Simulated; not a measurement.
# In3Tm, PBE: a self-consistent calculation at fixed positions

Program: an electronic-structure code (development build), plane waves with its own PAW datasets. The cell is a slab in vacuum. It was generated, and needn't be a real material.

## Input

Lengths are in Å, energies in eV and positions fractional. Keys for the starting density, mixing and convergence are left out.

```yaml
crystal:
  lattice:
    - [4.539832, 0.0, 0.0]
    - [-0.035546, 4.559745, 0.0]
    - [0.0, 0.0, 15.615961]
  atoms:
    - { symbol: In, position: [0.532619, 0.43841, 0.068189] }
    - { symbol: In, position: [0.052593, 0.429722, 0.193582] }
    - { symbol: In, position: [0.538834, 0.012314, 0.202217] }
    - { symbol: Tm, position: [0.105737, 0.96896, 0.088488] }
kpoints:
  mp_grid: { grid: [4, 4, 1], shift: [0.5, 0.0, 0.0] }
magnetization:
  spin_polarized: false
scf:
  occupations: { method: fermi_dirac, width: 0.1317 }
  lower_state_search: "off"
hamiltonian:
  pseudopotentials: { kind: paw }
  xc: pbe
basis:
  ecutwfc: 420
```

## Result

- Free energy: -29703.2296 eV per cell, -7425.8074 eV per atom (its zero depends on the PAW datasets)
- Energy extrapolated to zero smearing: -29702.9668 eV per cell
- Valence electrons: 62
- k-points at the start of the run: 8
- Spin: not polarised

Electrons near each atom are the smooth valence density's integral over a sphere (radii in Å: In 1.40, Tm 1.40). The spheres may overlap, only waves up to 11 Å⁻¹ are summed, and the values aren't ionic charges.

| Atom | Electrons |
|---|---|
| In 1 | 11.55 |
| In 2 | 11.60 |
| In 3 | 11.58 |
| Tm 4 | 21.10 |

Long-wave Fourier components of the smooth valence density, as its integral over the cell times exp(-iG·r), in electrons:

| h k l | d, Å | Re | Im |
|---|---|---|---|
| 0 0 1 | 15.616 | 38.8 | -41.2 |
| 0 0 2 | 7.808 | -1.52 | -42.6 |
| 0 0 3 | 5.205 | -16.6 | -18.2 |
| 0 1 0 | 4.560 | 10.3 | -5.10 |
| 1 0 0 | 4.540 | 4.88 | -10.5 |
| 0 1 1 | 4.377 | 2.87 | -9.04 |
| 0 1 -1 | 4.377 | 11.3 | 5.08 |
| 1 0 1 | 4.359 | -1.96 | -11.9 |
| 1 0 -1 | 4.359 | 10.1 | -4.89 |
| 0 1 2 | 3.938 | -1.70 | -6.43 |
| 0 1 -2 | 3.938 | 3.29 | 12.0 |
| 1 0 2 | 3.925 | -8.33 | -9.67 |
| 1 0 -2 | 3.925 | 10.2 | 3.33 |
| 0 0 4 | 3.904 | -7.73 | -5.73 |

This state isn't known to be the ground state.
